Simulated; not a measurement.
# Y4Si8Rh4, r2SCAN: a self-consistent calculation at fixed positions

Program: an electronic-structure code (development build), plane waves with its own PAW datasets. The cell is a known structure type with other elements put in, at an estimated volume. It was generated, and needn't be a real material.

## Input

Lengths are in Å, energies in eV and positions fractional. Keys for the starting density, mixing and convergence are left out.

```yaml
crystal:
  lattice:
    - [6.52585, 0.0, 0.0]
    - [0.0, 4.174594, 0.0]
    - [0.0, 0.0, 9.870712]
  atoms:
    - { symbol: "Y", position: [0.2385, 0.25, 0.3181] }
    - { symbol: "Y", position: [0.2615, 0.75, 0.8181] }
    - { symbol: "Y", position: [0.7385, 0.25, 0.1819] }
    - { symbol: "Y", position: [0.7615, 0.75, 0.6819] }
    - { symbol: Si, position: [0.2318, 0.25, 0.0282] }
    - { symbol: Si, position: [0.2682, 0.75, 0.5282] }
    - { symbol: Si, position: [0.7318, 0.25, 0.4718] }
    - { symbol: Si, position: [0.7682, 0.75, 0.9718] }
    - { symbol: Rh, position: [0.5832, 0.25, 0.9008] }
    - { symbol: Rh, position: [0.9168, 0.75, 0.4008] }
    - { symbol: Rh, position: [0.0832, 0.25, 0.5992] }
    - { symbol: Rh, position: [0.4168, 0.75, 0.0992] }
    - { symbol: Si, position: [0.9573, 0.25, 0.8413] }
    - { symbol: Si, position: [0.5427, 0.75, 0.3413] }
    - { symbol: Si, position: [0.4573, 0.25, 0.6587] }
    - { symbol: Si, position: [0.0427, 0.75, 0.1587] }
kpoints:
  mp_grid: { grid: [3, 4, 2], shift: [0.0, 0.5, 0.0] }
magnetization:
  spin_polarized: false
scf:
  occupations: { method: fermi_dirac }
  lower_state_search: "off"
hamiltonian:
  pseudopotentials: { kind: paw }
  xc: r2scan
basis:
  ecutwfc: 500
```

## Result

- Free energy: -46226.8541 eV per cell, -2889.1784 eV per atom (its zero depends on the PAW datasets)
- Energy extrapolated to zero smearing: -46226.7919 eV per cell
- Valence electrons: 144
- k-points at the start of the run: 8
- Spin: not polarised

Electrons near each atom are the smooth valence density's integral over a sphere (radii in Å: Y 1.40, Si 1.40, Rh 1.40). The spheres may overlap, only waves up to 11 Å⁻¹ are summed, and the values aren't ionic charges.

| Atom | Electrons |
|---|---|
| Y 1 | 9.03 |
| Y 2 | 9.03 |
| Y 3 | 9.03 |
| Y 4 | 9.03 |
| Si 5 | 3.51 |
| Si 6 | 3.51 |
| Si 7 | 3.51 |
| Si 8 | 3.51 |
| Rh 9 | 16.50 |
| Rh 10 | 16.50 |
| Rh 11 | 16.50 |
| Rh 12 | 16.50 |
| Si 13 | 3.53 |
| Si 14 | 3.53 |
| Si 15 | 3.53 |
| Si 16 | 3.53 |

Long-wave Fourier components of the smooth valence density, as its integral over the cell times exp(-iG·r), in electrons:

| h k l | d, Å | Re | Im |
|---|---|---|---|
| 1 0 1 | 5.444 | -35.4 | 0.00 |
| 1 0 -1 | 5.444 | -35.4 | 0.00 |
| 0 0 2 | 4.935 | 2.20 | 0.00 |
| 1 0 2 | 3.936 | -8.21 | 0.00 |
| 1 0 -2 | 3.936 | 8.21 | 0.00 |
| 0 1 1 | 3.845 | 10.2 | 0.00 |
| 0 1 -1 | 3.845 | -10.2 | 0.00 |
| 1 1 1 | 3.313 | 23.9 | 0.00 |
| 1 1 -1 | 3.313 | 23.9 | 0.00 |
| 1 -1 1 | 3.313 | -23.9 | 0.00 |
| 1 -1 -1 | 3.313 | -23.9 | 0.00 |
| 2 0 0 | 3.263 | -0.30 | 0.00 |
| 2 0 1 | 3.098 | 17.3 | 0.00 |
| 2 0 -1 | 3.098 | -17.3 | 0.00 |

This state isn't known to be the ground state.
